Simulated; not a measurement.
# Zn2Ca4N4, a composed functional: a self-consistent calculation at fixed positions

Program: an electronic-structure code (development build), plane waves with its own PAW datasets. The cell is disordered. It was generated, and needn't be a real material.

## Input

Lengths are in Å, energies in eV and positions fractional. Keys for the starting density, mixing and convergence are left out.

```yaml
crystal:
  lattice:
    - [5.099508, -0.426957, 0.277094]
    - [-0.189807, 5.597566, -0.819362]
    - [-0.253341, 0.120209, 6.268861]
  atoms:
    - { symbol: Zn, position: [0.043062, 0.951847, 0.190769] }
    - { symbol: Zn, position: [0.065402, 0.443596, 0.084368] }
    - { symbol: Ca, position: [0.075946, 0.242892, 0.594079] }
    - { symbol: Ca, position: [0.546223, 0.993428, 0.376283] }
    - { symbol: Ca, position: [0.205565, 0.777557, 0.778105] }
    - { symbol: Ca, position: [0.544276, 0.265467, 0.951268] }
    - { symbol: "N", position: [0.609399, 0.714166, 0.039761] }
    - { symbol: "N", position: [0.748718, 0.927344, 0.732234] }
    - { symbol: "N", position: [0.824648, 0.699963, 0.505008] }
    - { symbol: "N", position: [0.496759, 0.546246, 0.382203] }
kpoints:
  mp_grid: { grid: [4, 3, 3], shift: [0.5, 0.0, 0.5] }
magnetization:
  spin_polarized: false
scf:
  occupations: { method: fermi_dirac }
  lower_state_search: "off"
hamiltonian:
  pseudopotentials: { kind: paw }
  xc:
    exchange: { pbe: { weight: 1.0, kappa: 1.183, mu: 0.1909 } }
    correlation: lda
basis:
  ecutwfc: 420
```

## Result

- Free energy: -15567.4995 eV per cell, -1556.7499 eV per atom (its zero depends on the PAW datasets)
- Energy extrapolated to zero smearing: -15567.4342 eV per cell
- Valence electrons: 84
- k-points at the start of the run: 18
- Spin: not polarised

Electrons near each atom are the smooth valence density's integral over a sphere (radii in Å: Zn 1.40, Ca 1.40, N 1.02). The spheres may overlap, only waves up to 11 Å⁻¹ are summed, and the values aren't ionic charges.

| Atom | Electrons |
|---|---|
| Zn 1 | 11.20 |
| Zn 2 | 11.09 |
| Ca 3 | 8.56 |
| Ca 4 | 8.63 |
| Ca 5 | 8.53 |
| Ca 6 | 8.52 |
| N 7 | 4.42 |
| N 8 | 4.57 |
| N 9 | 4.46 |
| N 10 | 4.42 |

Long-wave Fourier components of the smooth valence density, as the integral over the cell of the density times exp(-iG·r), in electrons:

| h k l | d, Å | Re | Im |
|---|---|---|---|
| 0 0 1 | 6.226 | 5.93 | -5.62 |
| 0 1 0 | 5.574 | 6.57 | 3.80 |
| 1 0 0 | 5.085 | 7.70 | -2.57 |
| 0 1 -1 | 4.435 | -7.93 | -1.49 |
| 1 -1 0 | 4.011 | 2.47 | 4.55 |
| 1 0 -1 | 3.945 | 1.76 | -2.21 |
| 1 0 1 | 3.933 | 3.91 | -5.52 |
| 0 1 1 | 3.919 | -6.89 | -3.90 |
| 1 1 0 | 3.546 | -3.65 | 2.62 |
| 1 -1 1 | 3.513 | -6.32 | -10.3 |
| 1 -1 -1 | 3.246 | -5.09 | 0.42 |
| 1 1 -1 | 3.194 | 6.95 | 4.13 |
| 0 0 2 | 3.113 | 2.86 | -6.54 |
| 1 1 1 | 2.979 | 1.68 | 6.92 |

This state isn't known to be the ground state.
